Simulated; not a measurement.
# TiS2Li, PBE with spin-orbit coupling: a self-consistent calculation at fixed positions

Program: an electronic-structure code (development build), plane waves with its own PAW datasets. The cell is strained, with displaced atoms. It was generated, and needn't be a real material.

## Input

Lengths are in Å, energies in eV and positions fractional. Keys for the starting density, mixing and convergence are left out.

```yaml
crystal:
  lattice:
    - [3.42334, 0.015149, -0.010057]
    - [-1.69855, 3.013889, 0.030351]
    - [-0.016818, 0.048896, 5.73403]
  atoms:
    - { symbol: Ti, position: [0.932431, 0.969419, 0.979503], spin: 1, spin_axis: [-0.00293, 0.00853, 0.99996] }
    - { symbol: S, position: [0.362168, 0.693462, 0.302554] }
    - { symbol: S, position: [0.698381, 0.338635, 0.73044] }
    - { symbol: Li, position: [0.00272, 0.988693, 0.490161] }
kpoints:
  mp_grid: { grid: [6, 6, 3], shift: [0.0, 0.0, 0.0] }
magnetization:
  noncollinear: true
  spin_orbit: true
scf:
  occupations: { method: fermi_dirac }
hamiltonian:
  pseudopotentials: { kind: paw_fr }
  xc: pbe
basis:
  ecutwfc: 420
```

## Result

- Free energy: -4513.1204 eV per cell, -1128.2801 eV per atom (its zero depends on the PAW datasets)
- Energy extrapolated to zero smearing: -4513.0797 eV per cell
- Valence electrons: 27
- k-points at the start of the run: 108
- Spin: spinor wavefunctions
- Total spin moment of the cell: about (0.0, 0.0, 0.4) μB

Electrons near each atom are the smooth valence density's integral over a sphere (radii in Å: Ti 1.40, S 1.32, Li 1.40). The spheres may overlap, only waves up to 11 Å⁻¹ are summed, and the values aren't ionic charges. The spin moments are the program's own, under a smooth weight round each atom that overlaps its neighbours', so an atom can show some of a neighbour's spin and they needn't add up to the total.

| Atom | Electrons | Spin moment (x, y, z), μB |
|---|---|---|
| Ti 1 | 10.91 | 0.00, 0.00, 0.27 |
| S 2 | 5.40 | 0.00, 0.00, 0.00 |
| S 3 | 5.52 | 0.00, 0.00, 0.01 |
| Li 4 | 3.61 | 0.00, 0.00, 0.01 |

Long-wave Fourier components of the smooth valence density, as its integral over the cell times exp(-iG·r), in electrons:

| h k l | d, Å | Re | Im |
|---|---|---|---|
| 0 0 1 | 5.733 | 5.38 | 1.33 |
| 0 1 0 | 3.021 | 6.73 | 1.79 |
| 1 0 0 | 2.990 | 5.93 | 3.48 |
| 1 -1 0 | 2.967 | 5.94 | 1.78 |
| 0 0 2 | 2.867 | 4.17 | 3.01 |
| 0 1 1 | 2.692 | 8.61 | 1.00 |
| 1 0 1 | 2.654 | 0.84 | 4.33 |
| 0 1 -1 | 2.654 | 1.51 | 0.39 |
| 1 -1 -1 | 2.650 | 1.93 | 0.92 |
| 1 0 -1 | 2.647 | 8.43 | 1.70 |
| 1 -1 1 | 2.621 | 7.93 | 1.62 |
| 0 1 2 | 2.097 | 6.14 | 2.54 |
| 1 -1 -2 | 2.076 | 8.15 | -0.23 |
| 1 0 2 | 2.072 | 6.79 | 2.75 |

This state isn't known to be the ground state.
